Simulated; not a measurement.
# AuCoO2, PBE: a self-consistent calculation at fixed positions

Program: an electronic-structure code (development build), plane waves with its own PAW datasets. The cell is a known structure type with other elements put in, at an estimated volume. It was generated, and needn't be a real material.

## Input

Lengths are in Å, energies in eV and positions fractional. Keys for the starting density, mixing and convergence are left out.

```yaml
crystal:
  lattice:
    - [1.464516, 2.536614, 0.0]
    - [-1.464516, 2.536614, 0.0]
    - [0.0, -1.691076, 6.136039]
  atoms:
    - { symbol: Au, position: [0.0, 0.0, 0.0] }
    - { symbol: Co, position: [0.5, 0.5, 0.5] }
    - { symbol: O, position: [0.11215, 0.11215, 0.33645] }
    - { symbol: O, position: [0.88785, 0.88785, 0.66355] }
kpoints:
  mp_grid: { grid: [7, 7, 3], shift: [0.0, 0.0, 0.0] }
magnetization:
  spin_polarized: false
scf:
  occupations: { method: gaussian, width: 0.0985 }
  lower_state_search: "off"
hamiltonian:
  pseudopotentials: { kind: paw }
  xc: pbe
basis:
  ecutwfc: 420
```

## Result

- Free energy: -19408.1884 eV per cell, -4852.0471 eV per atom (its zero depends on the PAW datasets)
- Energy extrapolated to zero smearing: -19408.1879 eV per cell
- Valence electrons: 48
- k-points at the start of the run: 44
- Spin: not polarised

Electrons near each atom are the smooth valence density's integral over a sphere (radii in Å: Au 1.40, Co 1.39, O 0.95). The spheres may overlap, only waves up to 11 Å⁻¹ are summed, and the values aren't ionic charges.

| Atom | Electrons |
|---|---|
| Au 1 | 17.90 |
| Co 2 | 17.38 |
| O 3 | 5.66 |
| O 4 | 5.66 |

Long-wave Fourier components of the smooth valence density, as its integral over the cell times exp(-iG·r), in electrons:

| h k l | d, Å | Re | Im |
|---|---|---|---|
| 0 0 1 | 6.136 | -4.60 | 0.00 |
| 0 0 2 | 3.068 | 20.5 | 0.00 |
| 0 1 0 | 2.513 | 4.21 | 0.00 |
| 1 0 0 | 2.513 | 4.21 | 0.00 |
| 1 1 -1 | 2.513 | 4.21 | 0.00 |
| 0 1 -1 | 2.445 | 21.7 | 0.00 |
| 1 0 -1 | 2.445 | 21.7 | 0.00 |
| 1 1 0 | 2.445 | 21.7 | 0.00 |
| 0 1 1 | 2.221 | 12.3 | 0.00 |
| 1 0 1 | 2.221 | 12.3 | 0.00 |
| 1 1 -2 | 2.221 | 12.3 | 0.00 |
| 0 1 -2 | 2.089 | -8.15 | 0.00 |
| 1 0 -2 | 2.089 | -8.15 | 0.00 |
| 1 1 1 | 2.089 | -8.15 | 0.00 |

This state isn't known to be the ground state.
